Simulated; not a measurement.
# In2F6, a composed functional: a self-consistent calculation at fixed positions

Program: an electronic-structure code (development build), plane waves with its own PAW datasets. The cell is a slab in vacuum. It was generated, and needn't be a real material.

## Input

Lengths are in Å, energies in eV and positions fractional. Keys for the starting density, mixing and convergence are left out.

```yaml
crystal:
  lattice:
    - [5.563783, 0.0, 0.0]
    - [-2.630882, -5.214274, 0.0]
    - [0.0, 0.0, 20.91634437]
  atoms:
    - { symbol: In, position: [0.788712, 0.144072, 0.51910998] }
    - { symbol: In, position: [0.482622, 0.513033, 0.40638076] }
    - { symbol: F, position: [0.751115, 0.85578, 0.47275612] }
    - { symbol: F, position: [0.920949, 0.975978, 0.59361924] }
    - { symbol: F, position: [0.367863, 0.954293, 0.55406386] }
    - { symbol: F, position: [0.845464, 0.485577, 0.56028008] }
    - { symbol: F, position: [0.66987, 0.321014, 0.44567364] }
    - { symbol: F, position: [0.21702, 0.356931, 0.49122395] }
kpoints:
  mp_grid: { grid: [4, 4, 1], shift: [0.0, 0.5, 0.0] }
magnetization:
  spin_polarized: false
scf:
  occupations: { method: fermi_dirac }
  lower_state_search: "off"
hamiltonian:
  pseudopotentials: { kind: paw }
  xc: { exchange: { rpbe: 0.43, rpw86: 0.57 }, correlation: lyp }
efield:
  axis: 3
  dipole_correction: true
basis:
  ecutwfc: 420
```

## Result

- Free energy: -16132.1801 eV per cell, -2016.5225 eV per atom (its zero depends on the PAW datasets)
- Energy extrapolated to zero smearing: -16131.9839 eV per cell
- Valence electrons: 68
- k-points at the start of the run: 8
- Spin: not polarised

Electrons near each atom are the smooth valence density's integral over a sphere (radii in Å: In 1.40, F 0.96). The spheres may overlap, only waves up to 11 Å⁻¹ are summed, and the values aren't ionic charges.

| Atom | Electrons |
|---|---|
| In 1 | 11.69 |
| In 2 | 11.28 |
| F 3 | 6.73 |
| F 4 | 6.47 |
| F 5 | 6.47 |
| F 6 | 6.52 |
| F 7 | 6.72 |
| F 8 | 6.63 |

Long-wave Fourier components of the smooth valence density, as its integral over the cell times exp(-iG·r), in electrons:

| h k l | d, Å | Re | Im |
|---|---|---|---|
| 0 0 1 | 20.916 | -62.6 | -0.49 |
| 0 0 2 | 10.458 | 48.2 | 0.15 |
| 0 0 3 | 6.972 | -29.4 | 1.17 |
| 0 0 4 | 5.229 | 11.7 | -2.87 |
| 0 1 0 | 5.214 | -0.72 | -10.7 |
| 0 1 1 | 5.059 | -1.05 | 20.8 |
| 0 1 -1 | 5.059 | 0.80 | 0.63 |
| 1 0 0 | 4.967 | -4.45 | 18.0 |
| 1 -1 0 | 4.849 | 5.64 | 7.24 |
| 1 0 1 | 4.833 | 2.34 | -7.12 |
| 1 0 -1 | 4.833 | 4.63 | -26.7 |
| 1 -1 1 | 4.724 | -2.61 | -13.1 |
| 1 -1 -1 | 4.724 | -4.82 | -1.23 |
| 0 1 2 | 4.666 | 3.86 | -27.0 |

This state isn't known to be the ground state.
